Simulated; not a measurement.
# K2Sb2Al2O7Ga, r2SCAN: a self-consistent calculation at fixed positions

Program: an electronic-structure code (development build), plane waves with its own PAW datasets. The cell is a crystal's, with a point defect. It was generated, and needn't be a real material.

## Input

Lengths are in Å, energies in eV and positions fractional. Keys for the starting density, mixing and convergence are left out.

```yaml
crystal:
  lattice:
    - [5.742189, -0.037967, -0.003364]
    - [-2.903975, 4.939037, 0.019658]
    - [-0.004805, 0.029647, 8.250671]
  atoms:
    - { symbol: K, position: [0.326293, 0.699391, 0.579617] }
    - { symbol: K, position: [0.672181, 0.335604, 0.40653] }
    - { symbol: Sb, position: [0.359134, 0.672779, 0.178368] }
    - { symbol: Sb, position: [0.663467, 0.316597, 0.851125] }
    - { symbol: Al, position: [0.010736, 0.994074, 0.203267] }
    - { symbol: Al, position: [0.992385, 0.989619, 0.789222] }
    - { symbol: O, position: [0.150617, 0.825282, 0.281919] }
    - { symbol: O, position: [0.207125, 0.372098, 0.293065] }
    - { symbol: O, position: [0.693827, 0.828917, 0.312547] }
    - { symbol: O, position: [0.846978, 0.185115, 0.709463] }
    - { symbol: O, position: [0.332264, 0.182768, 0.705108] }
    - { symbol: O, position: [0.847799, 0.678578, 0.712343] }
    - { symbol: O, position: [0.002231, 0.01468, 0.013561] }
    - { symbol: Ga, position: [0.929093, 0.636331, 0.104613] }
kpoints:
  mp_grid: { grid: [4, 4, 2], shift: [0.5, 0.0, 0.5] }
magnetization:
  spin_polarized: false
scf:
  occupations: { method: fermi_dirac, width: 0.1234 }
  lower_state_search: "off"
hamiltonian:
  pseudopotentials: { kind: paw }
  xc: r2scan
total_charge: 1
basis:
  ecutwfc: 500
```

## Result

- Free energy: -24945.7686 eV per cell, -1781.8406 eV per atom (its zero depends on the PAW datasets)
- Energy extrapolated to zero smearing: -24945.7575 eV per cell
- Valence electrons: 108
- k-points at the start of the run: 16
- Spin: not polarised

Electrons near each atom are the smooth valence density's integral over a sphere (radii in Å: K 1.40, Sb 1.40, Al 1.40, O 0.95, Ga 1.40). The spheres may overlap, only waves up to 11 Å⁻¹ are summed, and the values aren't ionic charges.

| Atom | Electrons |
|---|---|
| K 1 | 7.82 |
| K 2 | 7.82 |
| Sb 3 | 13.94 |
| Sb 4 | 13.27 |
| Al 5 | 5.25 |
| Al 6 | 4.13 |
| O 7 | 5.92 |
| O 8 | 5.87 |
| O 9 | 5.75 |
| O 10 | 5.75 |
| O 11 | 5.72 |
| O 12 | 5.76 |
| O 13 | 5.89 |
| Ga 14 | 12.72 |

Long-wave Fourier components of the smooth valence density, as its integral over the cell times exp(-iG·r), in electrons:

| h k l | d, Å | Re | Im |
|---|---|---|---|
| 0 0 1 | 8.251 | 7.32 | -9.40 |
| 1 -1 0 | 4.988 | -7.23 | -10.8 |
| 1 0 0 | 4.931 | 4.79 | 5.27 |
| 0 1 0 | 4.920 | -11.5 | 8.81 |
| 1 -1 -1 | 4.277 | -10.3 | -7.87 |
| 1 -1 1 | 4.260 | 14.9 | -9.66 |
| 0 1 1 | 4.239 | 24.5 | 9.57 |
| 1 0 1 | 4.237 | -4.02 | 1.53 |
| 1 0 -1 | 4.228 | 26.1 | 8.84 |
| 0 1 -1 | 4.212 | -26.5 | -3.36 |
| 0 0 2 | 4.125 | -24.6 | -8.28 |
| 1 -1 -2 | 3.186 | -8.66 | -4.58 |
| 0 1 2 | 3.172 | 26.2 | 2.90 |
| 1 -1 2 | 3.172 | 6.76 | -2.03 |

This state isn't known to be the ground state.
